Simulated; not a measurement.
# Pb2Se2, HSE06: a self-consistent calculation at fixed positions

Program: an electronic-structure code (development build), plane waves with its own PAW datasets. The cell is a known structure type with other elements put in, at an estimated volume, with no exact symmetry. It was generated, and needn't be a real material.

## Input

Lengths are in Å, energies in eV and positions fractional. Keys for the starting density, mixing and convergence are left out.

```yaml
crystal:
  lattice:
    - [-3.07375742, 6.14284196, 3.06812156]
    - [3.09505881, 0.00521373, 3.07899651]
    - [3.10918194, 3.09358744, -0.00890839]
  atoms:
    - { symbol: Pb, position: [0.016295, 0.059225, 0.997563] }
    - { symbol: Pb, position: [0.476377, 0.385612, 0.029515] }
    - { symbol: Se, position: [0.257355, 0.798932, 0.537708] }
    - { symbol: Se, position: [0.753981, 0.264299, 0.492453] }
kpoints:
  mp_grid: { grid: [2, 3, 3], shift: [0, 0, 0] }
magnetization:
  spin_polarized: false
scf:
  occupations: { method: fermi_dirac, width: 0.0201 }
hamiltonian:
  pseudopotentials: { kind: paw }
  xc: hse06
basis:
  ecutwfc: 420
```

## Result

The hybrid ran on the mesh above. Its free energy and density were then corrected to a 3×5×5 mesh, by adding the change that a PBE run showed between the two meshes.

- Free energy: -34762.7752 eV per cell, -8690.6938 eV per atom (its zero depends on the PAW datasets)
- Valence electrons: 60
- k-points at the start of the run: 10
- Spin: not polarised

Electrons near each atom are the smooth valence density's integral over a sphere (radii in Å: Pb 1.40, Se 1.40). The spheres may overlap, only waves up to 11 Å⁻¹ are summed, and the values aren't ionic charges.

| Atom | Electrons |
|---|---|
| Pb 1 | 11.83 |
| Pb 2 | 11.95 |
| Se 3 | 15.14 |
| Se 4 | 14.95 |

Long-wave Fourier components of the smooth valence density, as its integral over the cell times exp(-iG·r), in electrons:

| h k l | d, Å | Re | Im |
|---|---|---|---|
| 1 0 0 | 7.100 | -0.26 | -2.94 |
| 0 1 1 | 3.737 | -5.24 | -5.89 |
| 1 0 1 | 3.731 | 3.67 | -0.94 |
| 0 1 0 | 3.718 | 4.21 | -9.59 |
| 0 0 1 | 3.580 | -6.57 | 0.80 |
| 1 1 1 | 3.566 | -7.50 | 9.15 |
| 1 -1 0 | 3.558 | -7.96 | -6.26 |
| 2 0 0 | 3.550 | -7.28 | 2.47 |
| 1 -1 -1 | 3.097 | 35.5 | 4.58 |
| 2 0 1 | 3.081 | 36.7 | -4.22 |
| 1 1 0 | 3.081 | 33.2 | -2.88 |
| 1 0 -1 | 2.841 | -2.40 | -3.27 |
| 2 -1 0 | 2.825 | -1.33 | 3.81 |
| 2 1 1 | 2.825 | 6.41 | -10.9 |

This state isn't known to be the ground state.
